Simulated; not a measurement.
# NdB2Os3, PBE: a self-consistent calculation at fixed positions

Program: an electronic-structure code (development build), plane waves with its own PAW datasets. The cell is a known structure type with other elements put in, then strained and with its atoms displaced. It was generated, and needn't be a real material.

## Input

Lengths are in Å, energies in eV and positions fractional. Keys for the starting density, mixing and convergence are left out.

```yaml
crystal:
  lattice:
    - [5.831031, 0.04334, 0.004961]
    - [-2.877981, 5.046984, -0.007209]
    - [0.002673, -0.002942, 3.112868]
  atoms:
    - { symbol: Nd, position: [0.022436, 0.008986, 0.994991] }
    - { symbol: B, position: [0.276663, 0.653207, 0.903894] }
    - { symbol: B, position: [0.691855, 0.342644, 0.018653] }
    - { symbol: Os, position: [0.485094, 0.004147, 0.558871] }
    - { symbol: Os, position: [0.499107, 0.490292, 0.493241] }
    - { symbol: Os, position: [0.924518, 0.448979, 0.525824] }
kpoints:
  mp_grid: { grid: [4, 4, 6], shift: [0.0, 0.5, 0.0] }
magnetization:
  spin_polarized: false
scf:
  occupations: { method: fermi_dirac }
  lower_state_search: "off"
hamiltonian:
  pseudopotentials: { kind: paw }
  xc: pbe
basis:
  ecutwfc: 420
```

## Result

- Free energy: -41794.0882 eV per cell, -6965.6814 eV per atom (its zero depends on the PAW datasets)
- Energy extrapolated to zero smearing: -41793.8134 eV per cell
- Valence electrons: 68
- k-points at the start of the run: 48
- Spin: not polarised

Electrons near each atom are the smooth valence density's integral over a sphere (radii in Å: Nd 1.40, B 1.15, Os 1.40). The spheres may overlap, only waves up to 11 Å⁻¹ are summed, and the values aren't ionic charges.

| Atom | Electrons |
|---|---|
| Nd 1 | 11.58 |
| B 2 | 2.87 |
| B 3 | 3.57 |
| Os 4 | 14.92 |
| Os 5 | 14.79 |
| Os 6 | 15.36 |

Long-wave Fourier components of the smooth valence density, as its integral over the cell times exp(-iG·r), in electrons:

| h k l | d, Å | Re | Im |
|---|---|---|---|
| 1 0 0 | 5.087 | -5.27 | 3.08 |
| 0 1 0 | 5.068 | -4.45 | -5.86 |
| 1 -1 0 | 5.022 | -5.31 | -5.39 |
| 0 0 1 | 3.113 | -18.0 | 5.50 |
| 1 1 0 | 2.942 | 2.35 | -7.49 |
| 2 -1 0 | 2.915 | 0.97 | -3.96 |
| 1 -2 0 | 2.905 | -0.06 | -1.67 |
| 1 0 1 | 2.656 | 13.6 | -4.71 |
| 0 1 -1 | 2.655 | 12.4 | 0.79 |
| 1 0 -1 | 2.655 | 12.6 | -2.18 |
| 0 1 1 | 2.650 | 12.0 | 4.49 |
| 1 -1 1 | 2.649 | 11.2 | -2.92 |
| 1 -1 -1 | 2.643 | 11.2 | 6.45 |
| 2 0 0 | 2.543 | 22.1 | 5.85 |

This state isn't known to be the ground state.
